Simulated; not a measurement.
# OMo, PBE: a self-consistent calculation at fixed positions

Program: an electronic-structure code (development build), plane waves with its own PAW datasets. The system is an isolated atom, molecule or cluster in a periodic box.

## Input

Lengths are in Å, energies in eV and positions fractional. Keys for the starting density, mixing and convergence are left out.

```yaml
crystal:
  lattice:
    - [9.748664, 0.0, 0.0]
    - [0.0, 7.760894, 0.0]
    - [0.0, 0.0, 9.453708]
  atoms:
    - { symbol: O, position: [0.828915, 0.407637, 0.502563] }
    - { symbol: Mo, position: [0.897914, 0.331292, 0.776794] }
kpoints:
  mp_grid: { grid: [1, 1, 1], shift: [0.0, 0.0, 0.0] }
magnetization:
  spin_polarized: false
scf:
  occupations: { method: fermi_dirac }
  lower_state_search: "off"
hamiltonian:
  pseudopotentials: { kind: paw }
  xc: pbe
basis:
  ecutwfc: 420
```

## Result

- Free energy: -5510.3272 eV per cell, -2755.1636 eV per atom (its zero depends on the PAW datasets)
- Energy extrapolated to zero smearing: -5510.0124 eV per cell
- Valence electrons: 20
- k-points at the start of the run: 1
- Spin: not polarised

Electrons near each atom are the smooth valence density's integral over a sphere (radii in Å: O 0.95, Mo 1.40). The spheres may overlap, only waves up to 11 Å⁻¹ are summed, and the values aren't ionic charges.

| Atom | Electrons |
|---|---|
| O 1 | 5.19 |
| Mo 2 | 12.02 |

Long-wave Fourier components of the smooth valence density, as its integral over the cell times exp(-iG·r), in electrons:

| h k l | d, Å | Re | Im |
|---|---|---|---|
| 1 0 0 | 9.749 | 13.1 | 13.1 |
| 0 0 1 | 9.454 | -4.18 | 12.6 |
| 0 1 0 | 7.761 | -11.1 | -14.0 |
| 1 0 1 | 6.787 | -8.47 | 5.41 |
| 1 0 -1 | 6.787 | 5.85 | -13.6 |
| 1 1 0 | 6.072 | 1.98 | -17.2 |
| 1 -1 0 | 6.072 | -15.7 | 1.89 |
| 0 1 1 | 5.998 | 13.9 | -4.09 |
| 0 1 -1 | 5.998 | -6.03 | 7.26 |
| 1 1 1 | 5.109 | 10.5 | 5.23 |
| 1 1 -1 | 5.109 | -11.0 | 2.42 |
| 1 -1 1 | 5.109 | -0.99 | -6.60 |
| 1 -1 -1 | 5.109 | 7.59 | 13.3 |
| 2 0 0 | 4.874 | 0.00 | 14.8 |

This state isn't known to be the ground state.
